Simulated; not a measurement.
# Nd2I4, PBE: a self-consistent calculation at fixed positions

Program: an electronic-structure code (development build), plane waves with its own PAW datasets. The cell is a known structure type with other elements put in, then strained and with its atoms displaced. It was generated, and needn't be a real material.

## Input

Lengths are in Å, energies in eV and positions fractional. Keys for the starting density, mixing and convergence are left out.

```yaml
crystal:
  lattice:
    - [-0.022728, 4.804251, 4.816115]
    - [4.735734, 0.057865, 4.735522]
    - [4.773129, 4.761052, 0.02047]
  atoms:
    - { symbol: Nd, position: [0.06314, 0.956967, 0.006885] }
    - { symbol: Nd, position: [0.280783, 0.233028, 0.189256] }
    - { symbol: I, position: [0.694717, 0.554879, 0.637876] }
    - { symbol: I, position: [0.096968, 0.673626, 0.585662] }
    - { symbol: I, position: [0.596712, 0.638899, 0.176837] }
    - { symbol: I, position: [0.581356, 0.193177, 0.612859] }
kpoints:
  mp_grid: { grid: [3, 4, 4], shift: [0.5, 0.5, 0.5] }
magnetization:
  spin_polarized: false
scf:
  occupations: { method: fermi_dirac }
  lower_state_search: "off"
hamiltonian:
  pseudopotentials: { kind: paw }
  xc: pbe
basis:
  ecutwfc: 420
```

## Result

- Free energy: -44709.9640 eV per cell, -7451.6607 eV per atom (its zero depends on the PAW datasets)
- Energy extrapolated to zero smearing: -44709.1969 eV per cell
- Valence electrons: 96
- k-points at the start of the run: 24
- Spin: not polarised

Electrons near each atom are the smooth valence density's integral over a sphere (radii in Å: Nd 1.40, I 1.40). The spheres may overlap, only waves up to 11 Å⁻¹ are summed, and the values aren't ionic charges.

| Atom | Electrons |
|---|---|
| Nd 1 | 11.44 |
| Nd 2 | 11.45 |
| I 3 | 15.13 |
| I 4 | 15.12 |
| I 5 | 15.13 |
| I 6 | 15.14 |

Long-wave Fourier components of the smooth valence density, as its integral over the cell times exp(-iG·r), in electrons:

| h k l | d, Å | Re | Im |
|---|---|---|---|
| 1 0 0 | 5.554 | -9.66 | 5.84 |
| 1 1 1 | 5.519 | -13.8 | -10.5 |
| 0 0 1 | 5.488 | -11.4 | 4.45 |
| 0 1 0 | 5.431 | -12.8 | 7.44 |
| 0 1 1 | 4.766 | 15.0 | -3.53 |
| 1 1 0 | 4.764 | 4.98 | -0.62 |
| 1 0 1 | 4.753 | -6.52 | -4.86 |
| 2 1 1 | 3.401 | 15.5 | 0.54 |
| 1 0 -1 | 3.391 | 14.0 | -13.0 |
| 1 1 2 | 3.371 | 14.2 | 14.7 |
| 1 -1 0 | 3.360 | 12.4 | -24.8 |
| 1 2 1 | 3.348 | 15.4 | -0.61 |
| 0 1 -1 | 3.330 | 12.7 | 2.70 |
| 2 1 0 | 2.899 | 22.0 | 14.3 |

This state isn't known to be the ground state.
